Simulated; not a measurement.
# RuO2, LDA with spin-orbit coupling: a self-consistent calculation at fixed positions

Program: an electronic-structure code (development build), plane waves with its own PAW datasets. The cell is a known structure type with other elements put in, at an estimated volume. It was generated, and needn't be a real material.

## Input

Lengths are in Å, energies in eV and positions fractional. Keys for the starting density, mixing and convergence are left out.

```yaml
crystal:
  lattice:
    - [0.0, 2.41311692, 2.41311692]
    - [2.41311692, 0.0, 2.41311692]
    - [2.41311692, 2.41311692, 0.0]
  atoms:
    - { symbol: Ru, position: [0.0, 0.0, 0.0], spin: 2, spin_axis: [0.70711, 0.70711, 0.0] }
    - { symbol: O, position: [0.25, 0.25, 0.25] }
    - { symbol: O, position: [0.75, 0.75, 0.75] }
kpoints:
  mp_grid: { grid: [6, 6, 6], shift: [0.0, 0.0, 0.0] }
magnetization:
  noncollinear: true
  spin_orbit: true
scf:
  occupations: { method: gaussian, width: 0.1427 }
hamiltonian:
  pseudopotentials: { kind: paw_fr }
  xc: lda
basis:
  ecutwfc: 420
```

## Result

- Free energy: -6868.1421 eV per cell, -2289.3807 eV per atom (its zero depends on the PAW datasets)
- Energy extrapolated to zero smearing: -6868.1420 eV per cell
- Valence electrons: 28
- k-points at the start of the run: 46
- Spin: spinor wavefunctions, with every site's spin moment under 0.01 μB

Electrons near each atom are the smooth valence density's integral over a sphere (radii in Å: Ru 1.40, O 0.95). The spheres may overlap, only waves up to 11 Å⁻¹ are summed, and the values aren't ionic charges.

| Atom | Electrons |
|---|---|
| Ru 1 | 15.51 |
| O 2 | 5.67 |
| O 3 | 5.67 |

Long-wave Fourier components of the smooth valence density, as the integral over the cell of the density times exp(-iG·r), in electrons:

| h k l | d, Å | Re | Im |
|---|---|---|---|
| 0 0 1 | 2.786 | 8.86 | 0.00 |
| 0 1 0 | 2.786 | 8.86 | 0.00 |
| 1 0 0 | 2.786 | 8.86 | 0.00 |
| 1 1 1 | 2.786 | 8.86 | 0.00 |
| 0 1 1 | 2.413 | 0.20 | 0.00 |
| 1 0 1 | 2.413 | 0.20 | 0.00 |
| 1 1 0 | 2.413 | 0.20 | 0.00 |
| 1 2 1 | 1.706 | 8.86 | 0.00 |
| 2 1 1 | 1.706 | 8.86 | 0.00 |
| 0 1 -1 | 1.706 | 8.86 | 0.00 |
| 1 0 -1 | 1.706 | 8.86 | 0.00 |
| 1 1 2 | 1.706 | 8.86 | 0.00 |
| 1 -1 0 | 1.706 | 8.86 | 0.00 |
| 0 1 2 | 1.455 | 2.85 | 0.00 |

This state isn't known to be the ground state.
